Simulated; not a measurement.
# N2F6H6Ga2, a composed functional: a self-consistent calculation at fixed positions

Program: an electronic-structure code (development build), plane waves with its own PAW datasets. The cell is disordered. It was generated, and needn't be a real material.

## Input

Lengths are in Å, energies in eV and positions fractional. Keys for the starting density, mixing and convergence are left out.

```yaml
crystal:
  lattice:
    - [5.154487, -0.305026, -0.276059]
    - [0.029076, 5.033421, -0.926435]
    - [0.969076, -0.508463, 5.69805]
  atoms:
    - { symbol: "N", position: [0.655893, 0.594675, 0.258783] }
    - { symbol: "N", position: [0.660303, 0.700311, 0.64909] }
    - { symbol: F, position: [0.509024, 0.526684, 0.920766] }
    - { symbol: F, position: [0.213363, 0.563911, 0.740391] }
    - { symbol: F, position: [0.918385, 0.399275, 0.433958] }
    - { symbol: F, position: [0.861157, 0.155634, 0.647287] }
    - { symbol: H, position: [0.74813, 0.84733, 0.080475] }
    - { symbol: H, position: [0.670861, 0.006335, 0.909172] }
    - { symbol: H, position: [0.84807, 0.500354, 0.821228] }
    - { symbol: H, position: [0.97808, 0.472271, 0.095244] }
    - { symbol: Ga, position: [0.303501, 0.207313, 0.143134] }
    - { symbol: Ga, position: [0.184843, 0.796579, 0.411193] }
    - { symbol: H, position: [0.123355, 0.087579, 0.790182] }
    - { symbol: H, position: [0.808096, 0.19204, 0.116568] }
    - { symbol: F, position: [0.561429, 0.292763, 0.491014] }
    - { symbol: F, position: [0.468331, 0.069981, 0.709467] }
kpoints:
  mp_grid: { grid: [4, 4, 3], shift: [0.0, 0.0, 0.5] }
magnetization:
  spin_polarized: false
scf:
  occupations: { method: fermi_dirac, width: 0.0132 }
  lower_state_search: "off"
hamiltonian:
  pseudopotentials: { kind: paw }
  xc: { exchange: r2scan, correlation: pbe }
total_charge: 1
basis:
  ecutwfc: 500
```

## Result

- Free energy: -13274.2891 eV per cell, -829.6431 eV per atom (its zero depends on the PAW datasets)
- Energy extrapolated to zero smearing: -13274.2872 eV per cell
- Valence electrons: 83
- k-points at the start of the run: 26
- Spin: not polarised

Electrons near each atom are the smooth valence density's integral over a sphere (radii in Å: N 1.02, F 0.96, H 0.66, Ga 1.40). The spheres may overlap, only waves up to 11 Å⁻¹ are summed, and the values aren't ionic charges.

| Atom | Electrons |
|---|---|
| N 1 | 4.15 |
| N 2 | 4.02 |
| F 3 | 6.55 |
| F 4 | 6.56 |
| F 5 | 6.59 |
| F 6 | 6.56 |
| H 7 | 0.41 |
| H 8 | 0.44 |
| H 9 | 0.30 |
| H 10 | 0.44 |
| Ga 11 | 11.35 |
| Ga 12 | 11.29 |
| H 13 | 0.36 |
| H 14 | 0.40 |
| F 15 | 6.55 |
| F 16 | 6.55 |

Long-wave Fourier components of the smooth valence density, as its integral over the cell times exp(-iG·r), in electrons:

| h k l | d, Å | Re | Im |
|---|---|---|---|
| 0 0 1 | 5.563 | -14.9 | 3.02 |
| 1 0 0 | 5.134 | -9.68 | -7.78 |
| 0 1 0 | 4.938 | -7.84 | -8.81 |
| 0 1 -1 | 4.287 | -0.51 | -3.81 |
| 1 0 1 | 4.003 | -15.6 | -10.0 |
| 1 -1 0 | 3.580 | -3.81 | -8.87 |
| 1 0 -1 | 3.578 | -2.23 | -0.35 |
| 1 1 0 | 3.538 | 4.75 | -0.14 |
| 1 -1 1 | 3.459 | 6.45 | -1.34 |
| 0 1 1 | 3.292 | -2.80 | -2.26 |
| 1 1 -1 | 3.145 | -4.08 | -3.84 |
| 1 1 1 | 2.848 | -17.7 | 3.98 |
| 0 0 2 | 2.781 | -1.62 | -2.74 |
| 0 1 -2 | 2.748 | 12.2 | 8.73 |

This state isn't known to be the ground state.
